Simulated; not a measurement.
# NiSb, PBE with spin-orbit coupling: a self-consistent calculation at fixed positions

Program: an electronic-structure code (development build), plane waves with its own PAW datasets. The cell is a known structure type with other elements put in, at an estimated volume. It was generated, and needn't be a real material.

## Input

Lengths are in Å, energies in eV and positions fractional. Keys for the starting density, mixing and convergence are left out.

```yaml
crystal:
  lattice:
    - [0.0, 2.98845008, 2.98845008]
    - [2.98845008, 0.0, 2.98845008]
    - [2.98845008, 2.98845008, 0.0]
  atoms:
    - { symbol: Ni, position: [0.75, 0.75, 0.75], spin: 2, spin_axis: [0.70711, 0.70711, 0.0] }
    - { symbol: Sb, position: [0.0, 0.0, 0.0] }
kpoints:
  mp_grid: { grid: [5, 5, 5], shift: [0.0, 0.0, 0.0] }
magnetization:
  noncollinear: true
  spin_orbit: true
scf:
  occupations: { method: fermi_dirac, width: 0.0834 }
hamiltonian:
  pseudopotentials: { kind: paw_fr }
  xc: pbe
basis:
  ecutwfc: 420
```

## Result

- Free energy: -12326.3774 eV per cell, -6163.1887 eV per atom (its zero depends on the PAW datasets)
- Energy extrapolated to zero smearing: -12326.3451 eV per cell
- Valence electrons: 33
- k-points at the start of the run: 45
- Spin: spinor wavefunctions, with every site's spin moment under 0.01 μB

Electrons near each atom are the smooth valence density's integral over a sphere (radii in Å: Ni 1.38, Sb 1.40). The spheres may overlap, only waves up to 11 Å⁻¹ are summed, and the values aren't ionic charges.

| Atom | Electrons |
|---|---|
| Ni 1 | 17.53 |
| Sb 2 | 13.11 |

Long-wave Fourier components of the smooth valence density, as its integral over the cell times exp(-iG·r), in electrons:

| h k l | d, Å | Re | Im |
|---|---|---|---|
| 0 0 1 | 3.451 | 9.80 | 14.4 |
| 0 1 0 | 3.451 | 9.80 | 14.4 |
| 1 0 0 | 3.451 | 9.80 | 14.4 |
| 1 1 1 | 3.451 | 9.80 | -14.4 |
| 0 1 1 | 2.989 | -4.74 | 0.00 |
| 1 0 1 | 2.989 | -4.74 | 0.00 |
| 1 1 0 | 2.989 | -4.74 | 0.00 |
| 0 1 -1 | 2.113 | 17.2 | 0.00 |
| 1 0 -1 | 2.113 | 17.2 | 0.00 |
| 1 1 2 | 2.113 | 17.2 | 0.00 |
| 1 -1 0 | 2.113 | 17.2 | 0.00 |
| 1 2 1 | 2.113 | 17.2 | 0.00 |
| 2 1 1 | 2.113 | 17.2 | 0.00 |
| 0 1 2 | 1.802 | 5.10 | -9.54 |

This state isn't known to be the ground state.
